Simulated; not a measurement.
# PtPb3N, PBE: a self-consistent calculation at fixed positions

Program: an electronic-structure code (development build), plane waves with its own PAW datasets. The cell is a known structure type with other elements put in, then strained and with its atoms displaced. It was generated, and needn't be a real material.

## Input

Lengths are in Å, energies in eV and positions fractional. Keys for the starting density, mixing and convergence are left out.

```yaml
crystal:
  lattice:
    - [4.856784, -0.022995, -0.013362]
    - [-0.022995, 4.829305, -0.020248]
    - [-0.013362, -0.020248, 4.823133]
  atoms:
    - { symbol: Pt, position: [0.006569, 0.034871, 0.983285] }
    - { symbol: Pb, position: [0.9912, 0.503683, 0.533845] }
    - { symbol: Pb, position: [0.503971, 0.01116, 0.517381] }
    - { symbol: Pb, position: [0.476869, 0.486081, 0.032227] }
    - { symbol: "N", position: [0.495328, 0.496607, 0.473989] }
kpoints:
  mp_grid: { grid: [4, 4, 4], shift: [0.0, 0.0, 0.5] }
magnetization:
  spin_polarized: false
scf:
  occupations: { method: fermi_dirac }
  lower_state_search: "off"
hamiltonian:
  pseudopotentials: { kind: paw }
  xc: pbe
basis:
  ecutwfc: 420
```

## Result

- Free energy: -48623.0831 eV per cell, -9724.6166 eV per atom (its zero depends on the PAW datasets)
- Energy extrapolated to zero smearing: -48623.0397 eV per cell
- Valence electrons: 65
- k-points at the start of the run: 32
- Spin: not polarised

Electrons near each atom are the smooth valence density's integral over a sphere (radii in Å: Pt 1.40, Pb 1.40, N 1.02). The spheres may overlap, only waves up to 11 Å⁻¹ are summed, and the values aren't ionic charges.

| Atom | Electrons |
|---|---|
| Pt 1 | 16.71 |
| Pb 2 | 11.96 |
| Pb 3 | 11.96 |
| Pb 4 | 12.08 |
| N 5 | 4.78 |

Long-wave Fourier components of the smooth valence density, as its integral over the cell times exp(-iG·r), in electrons:

| h k l | d, Å | Re | Im |
|---|---|---|---|
| 1 0 0 | 4.857 | -0.16 | -1.43 |
| 0 1 0 | 4.829 | -0.58 | -4.72 |
| 0 0 1 | 4.823 | -0.15 | 2.16 |
| 1 -1 0 | 3.441 | 7.39 | 1.66 |
| 1 0 -1 | 3.432 | 8.09 | -6.66 |
| 0 1 -1 | 3.427 | 7.02 | -5.55 |
| 1 0 1 | 3.413 | 7.41 | 2.12 |
| 1 1 0 | 3.408 | 6.92 | -0.49 |
| 0 1 1 | 3.398 | 7.26 | -0.26 |
| 1 -1 1 | 2.804 | 27.2 | -0.04 |
| 1 -1 -1 | 2.798 | 27.0 | 6.03 |
| 1 1 -1 | 2.796 | 26.1 | 1.36 |
| 1 1 1 | 2.771 | 27.0 | -4.62 |
| 2 0 0 | 2.428 | 28.5 | 1.46 |

This state isn't known to be the ground state.
